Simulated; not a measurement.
# As4Se4Ag4, PBE: a self-consistent calculation at fixed positions

Program: an electronic-structure code (development build), plane waves with its own PAW datasets. The cell is a known structure type with other elements put in, then strained and with its atoms displaced. It was generated, and needn't be a real material.

## Input

Lengths are in Å, energies in eV and positions fractional. Keys for the starting density, mixing and convergence are left out.

```yaml
crystal:
  lattice:
    - [8.244904, -0.021108, 0.043669]
    - [-0.011704, 4.523572, -0.00276]
    - [0.03866, -0.004407, 7.117755]
  atoms:
    - { symbol: As, position: [0.48818, 0.216598, 0.337022] }
    - { symbol: As, position: [0.02333, 0.73147, 0.83111] }
    - { symbol: As, position: [0.995767, 0.25714, 0.188451] }
    - { symbol: As, position: [0.507627, 0.7697, 0.679917] }
    - { symbol: Se, position: [0.3058, 0.277404, 0.923925] }
    - { symbol: Se, position: [0.197746, 0.759166, 0.391568] }
    - { symbol: Se, position: [0.818345, 0.246662, 0.627554] }
    - { symbol: Se, position: [0.702896, 0.738275, 0.095631] }
    - { symbol: Ag, position: [0.17306, 0.208666, 0.600527] }
    - { symbol: Ag, position: [0.344307, 0.758171, 0.087546] }
    - { symbol: Ag, position: [0.667368, 0.236705, 0.918405] }
    - { symbol: Ag, position: [0.830448, 0.730792, 0.411574] }
kpoints:
  mp_grid: { grid: [3, 4, 3], shift: [0.5, 0.5, 0.0] }
magnetization:
  spin_polarized: false
scf:
  occupations: { method: fermi_dirac, width: 0.0207 }
  lower_state_search: "off"
hamiltonian:
  pseudopotentials: { kind: paw }
  xc: pbe
basis:
  ecutwfc: 420
```

## Result

- Free energy: -71657.5300 eV per cell, -5971.4608 eV per atom (its zero depends on the PAW datasets)
- Energy extrapolated to zero smearing: -71657.5243 eV per cell
- Valence electrons: 200
- k-points at the start of the run: 18
- Spin: not polarised

Electrons near each atom are the smooth valence density's integral over a sphere (radii in Å: As 1.40, Se 1.40, Ag 1.40). The spheres may overlap, only waves up to 11 Å⁻¹ are summed, and the values aren't ionic charges.

| Atom | Electrons |
|---|---|
| As 1 | 13.51 |
| As 2 | 13.50 |
| As 3 | 13.50 |
| As 4 | 13.51 |
| Se 5 | 14.95 |
| Se 6 | 14.92 |
| Se 7 | 14.92 |
| Se 8 | 14.94 |
| Ag 9 | 18.04 |
| Ag 10 | 18.14 |
| Ag 11 | 18.12 |
| Ag 12 | 18.01 |

Long-wave Fourier components of the smooth valence density, as its integral over the cell times exp(-iG·r), in electrons:

| h k l | d, Å | Re | Im |
|---|---|---|---|
| 1 0 0 | 8.245 | -0.43 | -1.82 |
| 0 0 1 | 7.117 | 3.59 | 0.25 |
| 1 0 1 | 5.416 | -21.0 | 1.66 |
| 1 0 -1 | 5.359 | -18.5 | -0.48 |
| 0 1 0 | 4.524 | 4.13 | 0.69 |
| 2 0 0 | 4.122 | -22.3 | 2.17 |
| 1 -1 0 | 3.974 | -4.26 | -2.29 |
| 1 1 0 | 3.957 | -4.67 | -5.16 |
| 0 1 -1 | 3.820 | -25.7 | -1.78 |
| 0 1 1 | 3.816 | 13.9 | 0.59 |
| 2 0 1 | 3.584 | 10.6 | -1.36 |
| 0 0 2 | 3.559 | 11.7 | 0.02 |
| 2 0 -1 | 3.551 | -15.6 | -1.11 |
| 1 -1 1 | 3.479 | -9.68 | 4.47 |

This state isn't known to be the ground state.
